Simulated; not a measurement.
# YPt2Si2, PBE: a self-consistent calculation at fixed positions

Program: an electronic-structure code (development build), plane waves with its own PAW datasets. The cell is a known structure type with other elements put in, at an estimated volume. It was generated, and needn't be a real material.

## Input

Lengths are in Å, energies in eV and positions fractional. Keys for the starting density, mixing and convergence are left out.

```yaml
crystal:
  lattice:
    - [0.0, 4.122983, 0.0]
    - [4.122983, 0.0, 0.0]
    - [2.061491, 2.061491, -5.041746]
  atoms:
    - { symbol: "Y", position: [0.0, 0.0, 0.0] }
    - { symbol: Pt, position: [0.75, 0.25, 0.5] }
    - { symbol: Pt, position: [0.25, 0.75, 0.5] }
    - { symbol: Si, position: [0.375, 0.375, 0.25] }
    - { symbol: Si, position: [0.625, 0.625, 0.75] }
kpoints:
  mp_grid: { grid: [5, 5, 4], shift: [0.5, 0.5, 0.0] }
magnetization:
  spin_polarized: false
scf:
  occupations: { method: fermi_dirac, width: 0.0145 }
  lower_state_search: "off"
hamiltonian:
  pseudopotentials: { kind: paw }
  xc: pbe
basis:
  ecutwfc: 420
```

## Result

- Free energy: -30171.2812 eV per cell, -6034.2562 eV per atom (its zero depends on the PAW datasets)
- Energy extrapolated to zero smearing: -30171.2791 eV per cell
- Valence electrons: 55
- k-points at the start of the run: 33
- Spin: not polarised

Electrons near each atom are the smooth valence density's integral over a sphere (radii in Å: Y 1.40, Pt 1.40, Si 1.40). The spheres may overlap, only waves up to 11 Å⁻¹ are summed, and the values aren't ionic charges.

| Atom | Electrons |
|---|---|
| Y 1 | 8.84 |
| Pt 2 | 17.31 |
| Pt 3 | 17.31 |
| Si 4 | 3.88 |
| Si 5 | 3.88 |

Long-wave Fourier components of the smooth valence density, as its integral over the cell times exp(-iG·r), in electrons:

| h k l | d, Å | Re | Im |
|---|---|---|---|
| 0 0 1 | 5.042 | -21.7 | 0.00 |
| 0 1 0 | 3.816 | 4.06 | 0.00 |
| 0 1 1 | 3.816 | 4.06 | 0.00 |
| 1 0 0 | 3.816 | 4.06 | 0.00 |
| 1 0 1 | 3.816 | 4.06 | 0.00 |
| 1 1 1 | 2.915 | -14.2 | 0.00 |
| 1 -1 0 | 2.915 | -14.2 | 0.00 |
| 0 1 2 | 2.605 | 5.26 | 0.00 |
| 1 0 2 | 2.605 | 5.26 | 0.00 |
| 0 1 -1 | 2.605 | 5.25 | 0.00 |
| 1 0 -1 | 2.605 | 5.25 | 0.00 |
| 1 1 2 | 2.524 | 22.1 | 0.00 |
| 1 -1 1 | 2.524 | 22.1 | 0.00 |
| 1 -1 -1 | 2.524 | 22.1 | 0.00 |

This state isn't known to be the ground state.
